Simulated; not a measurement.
# Cu6S5Se, PBE: a self-consistent calculation at fixed positions

Program: an electronic-structure code (development build), plane waves with its own PAW datasets. The cell is a crystal's, with a point defect. It was generated, and needn't be a real material.

## Input

Lengths are in Å, energies in eV and positions fractional. Keys for the starting density, mixing and convergence are left out.

```yaml
crystal:
  lattice:
    - [1.870305, 3.248866, 0.007785]
    - [-1.923721, 3.279705, 0.008908]
    - [-0.00484, 0.041536, 16.265425]
  atoms:
    - { symbol: Cu, position: [0.355212, 0.322225, 0.754639] }
    - { symbol: Cu, position: [0.684324, 0.664811, 0.250938] }
    - { symbol: Cu, position: [0.332738, 0.336166, 0.10879] }
    - { symbol: Cu, position: [0.661775, 0.670715, 0.603442] }
    - { symbol: Cu, position: [0.319763, 0.346378, 0.394806] }
    - { symbol: Cu, position: [0.660519, 0.649489, 0.89291] }
    - { symbol: S, position: [0.340847, 0.338914, 0.249006] }
    - { symbol: S, position: [0.668663, 0.666253, 0.75178] }
    - { symbol: S, position: [0.992216, 0.999123, 0.062271] }
    - { symbol: Se, position: [0.979922, 0.001901, 0.561085] }
    - { symbol: S, position: [0.992455, 0.016982, 0.436802] }
    - { symbol: S, position: [0.994325, 0.015031, 0.937818] }
kpoints:
  mp_grid: { grid: [6, 5, 2], shift: [0.0, 0.5, 0.0] }
magnetization:
  spin_polarized: false
scf:
  occupations: { method: fermi_dirac }
  lower_state_search: "off"
hamiltonian:
  pseudopotentials: { kind: paw }
  xc: pbe
basis:
  ecutwfc: 420
```

## Result

- Free energy: -49731.9322 eV per cell, -4144.3277 eV per atom (its zero depends on the PAW datasets)
- Energy extrapolated to zero smearing: -49731.8666 eV per cell
- Valence electrons: 160
- k-points at the start of the run: 32
- Spin: not polarised

Electrons near each atom are the smooth valence density's integral over a sphere (radii in Å: Cu 1.40, S 1.32, Se 1.40). The spheres may overlap, only waves up to 11 Å⁻¹ are summed, and the values aren't ionic charges.

| Atom | Electrons |
|---|---|
| Cu 1 | 18.94 |
| Cu 2 | 18.95 |
| Cu 3 | 18.79 |
| Cu 4 | 18.91 |
| Cu 5 | 18.79 |
| Cu 6 | 18.82 |
| S 7 | 5.67 |
| S 8 | 5.66 |
| S 9 | 5.59 |
| Se 10 | 15.58 |
| S 11 | 5.72 |
| S 12 | 5.61 |

Long-wave Fourier components of the smooth valence density, as its integral over the cell times exp(-iG·r), in electrons:

| h k l | d, Å | Re | Im |
|---|---|---|---|
| 0 0 1 | 16.265 | -9.18 | 3.31 |
| 0 0 2 | 8.133 | -7.91 | -5.27 |
| 0 0 3 | 5.422 | -7.40 | 8.97 |
| 0 0 4 | 4.066 | -17.3 | -11.2 |
| 0 1 0 | 3.304 | -29.8 | -1.16 |
| 1 1 0 | 3.264 | -26.2 | 1.60 |
| 1 0 0 | 3.257 | -28.2 | 2.66 |
| 0 0 5 | 3.253 | 5.55 | 9.49 |
| 0 1 1 | 3.239 | -18.3 | 3.00 |
| 0 1 -1 | 3.236 | 1.34 | -6.10 |
| 1 1 1 | 3.203 | 5.79 | 5.11 |
| 1 1 -1 | 3.197 | -17.8 | -7.51 |
| 1 0 1 | 3.195 | -20.7 | -2.33 |
| 1 0 -1 | 3.192 | 3.27 | -0.13 |

This state isn't known to be the ground state.
